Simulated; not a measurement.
# Yb2Ge4Al4, PBE: a self-consistent calculation at fixed positions

Program: an electronic-structure code (development build), plane waves with its own PAW datasets. The cell matches entry 8101261 of the Crystallography Open Database, at 1.017 times its volume per atom.

## Input

Lengths are in Å, energies in eV and positions fractional. Keys for the starting density, mixing and convergence are left out.

```yaml
crystal:
  lattice:
    - [4.20281071, 0.0, 7.09536709]
    - [-2.10140535, 3.63973726, 0.0]
    - [4.20281071, 0.0, -7.09536709]
  atoms:
    - { symbol: Yb, position: [0.0, 0.0, 0.0] }
    - { symbol: Yb, position: [0.5, 0.0, 0.5] }
    - { symbol: Ge, position: [0.03742, 0.6667, 0.29588] }
    - { symbol: Ge, position: [0.53742, 0.6667, 0.79588] }
    - { symbol: Ge, position: [0.46258, 0.3333, 0.20412] }
    - { symbol: Ge, position: [0.96258, 0.3333, 0.70412] }
    - { symbol: Al, position: [0.35065, 0.6667, 0.98265] }
    - { symbol: Al, position: [0.85065, 0.6667, 0.48265] }
    - { symbol: Al, position: [0.14935, 0.3333, 0.51735] }
    - { symbol: Al, position: [0.64935, 0.3333, 0.01735] }
kpoints:
  mp_grid: { grid: [3, 5, 3], shift: [0.0, 0.5, 0.0] }
magnetization:
  spin_polarized: true
scf:
  occupations: { method: fermi_dirac }
hamiltonian:
  pseudopotentials: { kind: paw }
  xc: pbe
basis:
  ecutwfc: 420
```

## Result

- Free energy: -46924.0464 eV per cell, -4692.4046 eV per atom (its zero depends on the PAW datasets)
- Energy extrapolated to zero smearing: -46923.9512 eV per cell
- Valence electrons: 116
- k-points at the start of the run: 23
- Spin: collinear, with every site's spin moment under 0.01 μB

Electrons near each atom are the smooth valence density's integral over a sphere (radii in Å: Yb 1.40, Ge 1.40, Al 1.40). The spheres may overlap, only waves up to 11 Å⁻¹ are summed, and the values aren't ionic charges.

| Atom | Electrons |
|---|---|
| Yb 1 | 22.04 |
| Yb 2 | 22.04 |
| Ge 3 | 13.21 |
| Ge 4 | 13.21 |
| Ge 5 | 13.21 |
| Ge 6 | 13.21 |
| Al 7 | 2.12 |
| Al 8 | 2.12 |
| Al 9 | 2.12 |
| Al 10 | 2.12 |

Long-wave Fourier components of the smooth valence density, as its integral over the cell times exp(-iG·r), in electrons:

| h k l | d, Å | Re | Im |
|---|---|---|---|
| 1 0 -1 | 7.095 | 35.3 | 0.00 |
| 1 0 1 | 3.640 | 13.0 | 0.00 |
| 1 -1 1 | 3.640 | 12.9 | 0.00 |
| 0 1 0 | 3.640 | 12.9 | 0.00 |
| 2 0 -2 | 3.548 | -6.78 | 0.00 |
| 0 0 2 | 3.239 | 2.77 | 0.00 |
| 2 0 0 | 3.239 | 69.7 | 0.00 |
| 0 1 -2 | 3.239 | 69.7 | 0.00 |
| 2 -1 0 | 3.239 | 2.78 | 0.00 |
| 1 1 -1 | 3.239 | 2.77 | 0.00 |
| 1 -1 -1 | 3.239 | 69.7 | 0.00 |
| 1 0 -3 | 2.541 | 49.6 | 0.00 |
| 3 0 -1 | 2.541 | 44.2 | 0.00 |
| 1 1 -3 | 2.541 | 44.2 | 0.00 |

This state isn't known to be the ground state.
